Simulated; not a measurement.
# Li4Fe2Si2O8, r2SCAN: a self-consistent calculation at fixed positions

Program: an electronic-structure code (development build), plane waves with its own PAW datasets. The cell is strained, with displaced atoms. It was generated, and needn't be a real material.

## Input

Lengths are in Å, energies in eV and positions fractional. Keys for the starting density, mixing and convergence are left out.

```yaml
crystal:
  lattice:
    - [6.262413, 0.033391, -0.007203]
    - [0.028465, 5.43347, -0.002687]
    - [-0.005705, -0.002496, 4.937287]
  atoms:
    - { symbol: Li, position: [0.253612, 0.327169, 0.0052] }
    - { symbol: Li, position: [0.276728, 0.663525, 0.50842] }
    - { symbol: Li, position: [0.763129, 0.337288, 0.008378] }
    - { symbol: Li, position: [0.749072, 0.678501, 0.511056] }
    - { symbol: Fe, position: [0.498396, 0.820351, 0.01081] }
    - { symbol: Fe, position: [0.996748, 0.179825, 0.499061] }
    - { symbol: Si, position: [0.999243, 0.802653, 0.999217] }
    - { symbol: Si, position: [0.513131, 0.177876, 0.510631] }
    - { symbol: O, position: [0.205503, 0.684018, 0.885005] }
    - { symbol: O, position: [0.275151, 0.329564, 0.389479] }
    - { symbol: O, position: [0.787514, 0.689315, 0.875719] }
    - { symbol: O, position: [0.724847, 0.31043, 0.399143] }
    - { symbol: O, position: [0.007907, 0.132062, 0.914725] }
    - { symbol: O, position: [0.494782, 0.872716, 0.414844] }
    - { symbol: O, position: [0.506134, 0.171636, 0.849873] }
    - { symbol: O, position: [0.01722, 0.8136, 0.333712] }
kpoints:
  mp_grid: { grid: [3, 4, 4], shift: [0.5, 0.5, 0.0] }
magnetization:
  spin_polarized: false
scf:
  occupations: { method: gaussian, width: 0.0128 }
  lower_state_search: "off"
hamiltonian:
  pseudopotentials: { kind: paw }
  xc: r2scan
basis:
  ecutwfc: 500
```

## Result

- Free energy: -15628.9289 eV per cell, -976.8081 eV per atom (its zero depends on the PAW datasets)
- Energy extrapolated to zero smearing: -15628.9289 eV per cell
- Valence electrons: 100
- k-points at the start of the run: 24
- Spin: not polarised

Electrons near each atom are the smooth valence density's integral over a sphere (radii in Å: Li 1.40, Fe 1.40, Si 1.40, O 0.95). The spheres may overlap, only waves up to 11 Å⁻¹ are summed, and the values aren't ionic charges.

| Atom | Electrons |
|---|---|
| Li 1 | 3.77 |
| Li 2 | 4.01 |
| Li 3 | 3.59 |
| Li 4 | 3.75 |
| Fe 5 | 15.49 |
| Fe 6 | 15.64 |
| Si 7 | 7.07 |
| Si 8 | 6.16 |
| O 9 | 5.93 |
| O 10 | 5.78 |
| O 11 | 5.91 |
| O 12 | 5.90 |
| O 13 | 5.74 |
| O 14 | 5.81 |
| O 15 | 5.82 |
| O 16 | 5.81 |

Long-wave Fourier components of the smooth valence density, as its integral over the cell times exp(-iG·r), in electrons:

| h k l | d, Å | Re | Im |
|---|---|---|---|
| 1 0 0 | 6.262 | 0.89 | -0.46 |
| 0 1 0 | 5.433 | 12.8 | 0.47 |
| 0 0 1 | 4.937 | -0.16 | -0.32 |
| 1 1 0 | 4.125 | 0.09 | -14.4 |
| 1 -1 0 | 4.083 | -2.03 | 15.4 |
| 1 0 -1 | 3.881 | -14.2 | -0.73 |
| 1 0 1 | 3.873 | -16.4 | -0.40 |
| 0 1 -1 | 3.656 | 0.70 | 20.7 |
| 0 1 1 | 3.652 | 0.52 | 20.3 |
| 1 1 -1 | 3.169 | -7.24 | 1.97 |
| 1 1 1 | 3.162 | -9.08 | -0.95 |
| 1 -1 -1 | 3.147 | -7.79 | -1.42 |
| 1 -1 1 | 3.145 | -5.30 | -1.65 |
| 2 0 0 | 3.131 | 18.8 | -0.34 |

This state isn't known to be the ground state.
